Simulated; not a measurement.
# ErH2, PBE +U: a self-consistent calculation at fixed positions

Program: an electronic-structure code (development build), plane waves with its own PAW datasets. The cell is strained, with displaced atoms. It was generated, and needn't be a real material.

## Input

Lengths are in Å, energies in eV and positions fractional. Keys for the starting density, mixing and convergence are left out.

```yaml
crystal:
  lattice:
    - [0.010573, 2.54614, 2.564417]
    - [2.573072, -0.006529, 2.581519]
    - [2.552063, 2.542234, 0.01448]
  atoms:
    - { symbol: Er, position: [0.982751, 0.013077, 0.003714], spin: 3.0 }
    - { symbol: H, position: [0.278604, 0.193664, 0.279571], spin: 0.0 }
    - { symbol: H, position: [0.770587, 0.74394, 0.743715], spin: 0.0 }
kpoints:
  mp_grid: { grid: [6, 6, 6], shift: [0.0, 0.5, 0.0] }
magnetization:
  spin_polarized: true
scf:
  occupations: { method: cold, width: 0.051 }
hamiltonian:
  pseudopotentials: { kind: paw }
  xc: pbe
  hubbard: { projectors: atomic, sites: [{ species: Er, l: f, u_eff: 6.5 }] }
basis:
  ecutwfc: 420
```

## Result

- Free energy: -12120.1424 eV per cell, -4040.0475 eV per atom (its zero depends on the PAW datasets)
- Energy extrapolated to zero smearing: -12120.1422 eV per cell
- Valence electrons: 24
- k-points at the start of the run: 108
- Spin: collinear
- Total spin moment of the cell: about 3.1 μB

Electrons near each atom are the smooth valence density's integral over a sphere (radii in Å: Er 1.40, H 0.66). The spheres may overlap, only waves up to 11 Å⁻¹ are summed, and the values aren't ionic charges. The spin moments are the program's own, from other spheres that don't overlap.

| Atom | Electrons | Spin moment, μB |
|---|---|---|
| Er 1 | 19.88 | 2.96 |
| H 2 | 0.71 | 0.00 |
| H 3 | 0.70 | 0.00 |

Eigenvalues of the Hubbard occupation matrices (spin up; spin down):

- Er 1 4f: 1.00 1.00 1.00 1.00 1.00 1.00 1.00; 0.01 0.01 0.02 1.00 1.00 1.00 1.00

Long-wave Fourier components of the smooth valence density, as its integral over the cell times exp(-iG·r), in electrons:

| h k l | d, Å | Re | Im |
|---|---|---|---|
| 0 1 0 | 2.969 | 14.4 | -1.12 |
| 1 1 1 | 2.959 | 14.1 | 0.04 |
| 1 0 0 | 2.943 | 14.0 | 1.53 |
| 0 0 1 | 2.937 | 13.9 | -0.32 |
| 1 1 0 | 2.566 | 11.5 | 0.28 |
| 0 1 1 | 2.557 | 11.4 | -1.52 |
| 1 0 1 | 2.547 | 11.5 | 1.39 |
| 1 2 1 | 1.822 | 9.79 | -0.58 |
| 0 1 -1 | 1.809 | 9.66 | -0.31 |
| 1 -1 0 | 1.808 | 9.50 | 1.40 |
| 2 1 1 | 1.807 | 9.64 | 0.83 |
| 1 1 2 | 1.801 | 9.66 | -0.27 |
| 1 0 -1 | 1.800 | 9.57 | 1.09 |
| 1 2 0 | 1.552 | 6.83 | -0.42 |

This state isn't known to be the ground state. An open f shell has many self-consistent states, and a run often ends in a higher one.
